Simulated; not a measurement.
# PaO2, PBE: a self-consistent calculation at fixed positions

Program: an electronic-structure code (development build), plane waves with its own PAW datasets. The cell is strained, with displaced atoms. It was generated, and needn't be a real material.

## Input

Lengths are in Å, energies in eV and positions fractional. Keys for the starting density, mixing and convergence are left out.

```yaml
crystal:
  lattice:
    - [0.020817, 2.808674, 2.766118]
    - [2.85666, 0.039312, 2.747623]
    - [2.883264, 2.816783, 0.012708]
  atoms:
    - { symbol: Pa, position: [0.996125, 0.008359, 0.988866] }
    - { symbol: O, position: [0.313026, 0.229114, 0.252561] }
    - { symbol: O, position: [0.782912, 0.741636, 0.753758] }
kpoints:
  mp_grid: { grid: [6, 6, 6], shift: [0.0, 0.0, 0.5] }
magnetization:
  spin_polarized: false
scf:
  occupations: { method: fermi_dirac }
  lower_state_search: "off"
hamiltonian:
  pseudopotentials: { kind: paw }
  xc: pbe
basis:
  ecutwfc: 420
```

## Result

- Free energy: -14788.1735 eV per cell, -4929.3912 eV per atom (its zero depends on the PAW datasets)
- Energy extrapolated to zero smearing: -14788.1075 eV per cell
- Valence electrons: 25
- k-points at the start of the run: 108
- Spin: not polarised

Electrons near each atom are the smooth valence density's integral over a sphere (radii in Å: Pa 1.40, O 0.95). The spheres may overlap, only waves up to 11 Å⁻¹ are summed, and the values aren't ionic charges.

| Atom | Electrons |
|---|---|
| Pa 1 | 9.73 |
| O 2 | 5.71 |
| O 3 | 5.70 |

Long-wave Fourier components of the smooth valence density, as the integral over the cell of the density times exp(-iG·r), in electrons:

| h k l | d, Å | Re | Im |
|---|---|---|---|
| 1 1 1 | 3.261 | 5.92 | 0.12 |
| 0 0 1 | 3.241 | 5.42 | 0.38 |
| 1 0 0 | 3.230 | 4.50 | 0.41 |
| 0 1 0 | 3.201 | 5.65 | -0.24 |
| 0 1 1 | 2.859 | -4.38 | -0.56 |
| 1 0 1 | 2.793 | -3.98 | 3.13 |
| 1 1 0 | 2.750 | -4.25 | 1.66 |
| 1 1 2 | 2.015 | 7.69 | -1.32 |
| 1 0 -1 | 1.984 | 7.39 | -1.74 |
| 1 -1 0 | 1.981 | 7.12 | -2.16 |
| 1 2 1 | 1.980 | 7.57 | -0.84 |
| 2 1 1 | 1.971 | 6.68 | -2.88 |
| 0 1 -1 | 1.949 | 7.34 | 0.47 |
| 1 2 2 | 1.723 | 0.81 | 0.05 |

This state isn't known to be the ground state.
